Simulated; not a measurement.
# SnS, r2SCAN: a self-consistent calculation at fixed positions

Program: an electronic-structure code (development build), plane waves with its own PAW datasets. The cell is a known structure type with other elements put in, at an estimated volume. It was generated, and needn't be a real material.

## Input

Lengths are in Å, energies in eV and positions fractional. Keys for the starting density, mixing and convergence are left out.

```yaml
crystal:
  lattice:
    - [0.0, 2.720466, 2.720466]
    - [2.720466, 0.0, 2.720466]
    - [2.720466, 2.720466, 0.0]
  atoms:
    - { symbol: Sn, position: [0.0, 0.0, 0.0] }
    - { symbol: S, position: [0.5, 0.5, 0.5] }
kpoints:
  mp_grid: { grid: [6, 6, 6], shift: [0.0, 0.0, 0.0] }
magnetization:
  spin_polarized: false
scf:
  occupations: { method: fermi_dirac }
  lower_state_search: "off"
hamiltonian:
  pseudopotentials: { kind: paw }
  xc: r2scan
basis:
  ecutwfc: 500
```

## Result

- Free energy: -6944.8885 eV per cell, -3472.4443 eV per atom (its zero depends on the PAW datasets)
- Energy extrapolated to zero smearing: -6944.8883 eV per cell
- Valence electrons: 20
- k-points at the start of the run: 16
- Spin: not polarised

Electrons near each atom are the smooth valence density's integral over a sphere (radii in Å: Sn 1.40, S 1.32). The spheres may overlap, only waves up to 11 Å⁻¹ are summed, and the values aren't ionic charges.

| Atom | Electrons |
|---|---|
| Sn 1 | 12.22 |
| S 2 | 5.44 |

Long-wave Fourier components of the smooth valence density, as its integral over the cell times exp(-iG·r), in electrons:

| h k l | d, Å | Re | Im |
|---|---|---|---|
| 0 0 1 | 3.141 | 5.60 | 0.00 |
| 0 1 0 | 3.141 | 5.60 | 0.00 |
| 1 0 0 | 3.141 | 5.60 | 0.00 |
| 1 1 1 | 3.141 | 5.60 | 0.00 |
| 0 1 1 | 2.720 | 9.67 | 0.00 |
| 1 0 1 | 2.720 | 9.67 | 0.00 |
| 1 1 0 | 2.720 | 9.67 | 0.00 |
| 0 1 -1 | 1.924 | 5.59 | 0.00 |
| 1 0 -1 | 1.924 | 5.59 | 0.00 |
| 1 1 2 | 1.924 | 5.59 | 0.00 |
| 1 2 1 | 1.924 | 5.59 | 0.00 |
| 1 -1 0 | 1.924 | 5.59 | 0.00 |
| 2 1 1 | 1.924 | 5.59 | 0.00 |
| 0 1 2 | 1.641 | 3.74 | 0.00 |

This state isn't known to be the ground state.
